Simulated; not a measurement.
# Gd2SrO4, r2SCAN +U: a self-consistent calculation at fixed positions

Program: an electronic-structure code (development build), plane waves with its own PAW datasets. The cell is a known structure type with other elements put in, at an estimated volume. It was generated, and needn't be a real material.

## Input

Lengths are in Å, energies in eV and positions fractional. Keys for the starting density, mixing and convergence are left out.

```yaml
crystal:
  lattice:
    - [0.0, 4.132092, 0.0]
    - [4.132092, 0.0, 0.0]
    - [2.066046, 2.066046, -6.267183]
  atoms:
    - { symbol: Gd, position: [0.35, 0.35, 0.3] }
    - { symbol: Gd, position: [0.65, 0.65, 0.7] }
    - { symbol: Sr, position: [0.0, 0.0, 0.0] }
    - { symbol: O, position: [0.75, 0.25, 0.5] }
    - { symbol: O, position: [0.25, 0.75, 0.5] }
    - { symbol: O, position: [0.5, 0.0, 0.0] }
    - { symbol: O, position: [0.0, 0.5, 0.0] }
kpoints:
  mp_grid: { grid: [5, 5, 3], shift: [0.0, 0.0, 0.0] }
magnetization:
  spin_polarized: false
scf:
  occupations: { method: gaussian, width: 0.0209 }
hamiltonian:
  pseudopotentials: { kind: paw }
  xc: r2scan
  hubbard:
    projectors: all-electron-ortho-atomic
    sites: [{ species: Gd, l: f, u_eff: 2.39 }]
basis:
  ecutwfc: 500
```

## Result

- Free energy: -24512.1432 eV per cell, -3501.7347 eV per atom (its zero depends on the PAW datasets)
- Energy extrapolated to zero smearing: -24512.1407 eV per cell
- Valence electrons: 70
- k-points at the start of the run: 38 (the crystal's symmetry wasn't imposed)
- Spin: not polarised

Electrons near each atom are the smooth valence density's integral over a sphere (radii in Å: Gd 1.40, Sr 1.40, O 0.95). The spheres may overlap, only waves up to 11 Å⁻¹ are summed, and the values aren't ionic charges.

| Atom | Electrons |
|---|---|
| Gd 1 | 15.73 |
| Gd 2 | 15.73 |
| Sr 3 | 8.91 |
| O 4 | 5.66 |
| O 5 | 5.66 |
| O 6 | 5.75 |
| O 7 | 5.75 |

Eigenvalues of the Hubbard occupation matrices (for one spin):

- Gd 1 4f: 0.01 0.01 0.01 0.68 1.00 1.00 1.00
- Gd 2 4f: 0.01 0.01 0.01 0.68 1.00 1.00 1.00

Long-wave Fourier components of the smooth valence density, as its integral over the cell times exp(-iG·r), in electrons:

| h k l | d, Å | Re | Im |
|---|---|---|---|
| 0 0 1 | 6.267 | -1.52 | 0.00 |
| 0 1 0 | 3.924 | -8.80 | 0.00 |
| 0 1 1 | 3.924 | -8.79 | 0.00 |
| 1 0 0 | 3.924 | -8.80 | 0.00 |
| 1 0 1 | 3.924 | -8.79 | 0.00 |
| 0 0 2 | 3.134 | 6.41 | 0.00 |
| 0 1 2 | 2.938 | 24.3 | 0.00 |
| 0 1 -1 | 2.938 | 24.3 | 0.00 |
| 1 0 2 | 2.938 | 24.4 | 0.00 |
| 1 0 -1 | 2.938 | 24.3 | 0.00 |
| 1 1 1 | 2.922 | 6.99 | 0.00 |
| 1 -1 0 | 2.922 | 6.99 | 0.00 |
| 1 1 0 | 2.648 | -1.78 | 0.00 |
| 1 1 2 | 2.648 | -1.80 | 0.00 |

This state isn't known to be the ground state.
